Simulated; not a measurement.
# Tl2Tm2, r2SCAN: a self-consistent calculation at fixed positions

Program: an electronic-structure code (development build), plane waves with its own PAW datasets. The cell matches entry 1539722 of the Crystallography Open Database, at 0.970 times its volume per atom.

## Input

Lengths are in Å, energies in eV and positions fractional. Keys for the starting density, mixing and convergence are left out.

```yaml
crystal:
  lattice:
    - [3.78933869, 3.78933869, 0.0]
    - [0.0, 3.78933869, 3.78933869]
    - [3.78933869, 0.0, 3.78933869]
  atoms:
    - { symbol: Tl, position: [0.0, 0.0, 0.0] }
    - { symbol: Tl, position: [0.5, 0.5, 0.5] }
    - { symbol: Tm, position: [0.25, 0.25, 0.25], spin: 2.0 }
    - { symbol: Tm, position: [0.75, 0.75, 0.75], spin: 2.0 }
kpoints:
  mp_grid: { grid: [4, 4, 4], shift: [0.0, 0.0, 0.0] }
magnetization:
  spin_polarized: true
scf:
  occupations: { method: fermi_dirac }
hamiltonian:
  pseudopotentials: { kind: paw }
  xc: r2scan
basis:
  ecutwfc: 500
```

## Result

- Free energy: -48765.0262 eV per cell, -12191.2566 eV per atom (its zero depends on the PAW datasets)
- Energy extrapolated to zero smearing: -48764.9431 eV per cell
- Valence electrons: 72
- k-points at the start of the run: 36 (the crystal's symmetry wasn't imposed)
- Spin: collinear
- Total spin moment of the cell: about 2.9 μB

Electrons near each atom are the smooth valence density's integral over a sphere (radii in Å: Tl 1.40, Tm 1.40). The spheres may overlap, only waves up to 11 Å⁻¹ are summed, and the values aren't ionic charges. The spin moments are the program's own, from other spheres that don't overlap.

| Atom | Electrons | Spin moment, μB |
|---|---|---|
| Tl 1 | 11.46 | 0.00 |
| Tl 2 | 11.46 | 0.00 |
| Tm 3 | 20.76 | 1.45 |
| Tm 4 | 20.76 | 1.45 |

Long-wave Fourier components of the smooth valence density, as its integral over the cell times exp(-iG·r), in electrons:

| h k l | d, Å | Re | Im |
|---|---|---|---|
| 1 0 1 | 3.789 | -18.0 | 0.00 |
| 1 1 0 | 3.789 | -18.0 | 0.00 |
| 0 1 1 | 3.789 | -18.0 | 0.00 |
| 1 2 1 | 2.679 | 41.4 | 0.00 |
| 1 -1 0 | 2.679 | 41.4 | 0.00 |
| 2 1 1 | 2.679 | 41.4 | 0.00 |
| 0 1 -1 | 2.679 | 41.4 | 0.00 |
| 1 0 -1 | 2.679 | 41.4 | 0.00 |
| 1 1 2 | 2.679 | 41.4 | 0.00 |
| 0 2 0 | 2.188 | -16.7 | 0.00 |
| 2 0 0 | 2.188 | -16.7 | 0.00 |
| 2 2 2 | 2.188 | -16.7 | 0.00 |
| 0 0 2 | 2.188 | -16.7 | 0.00 |
| 2 0 2 | 1.895 | 28.8 | 0.00 |

This state isn't known to be the ground state. An open f shell has many self-consistent states, and a run often ends in a higher one.
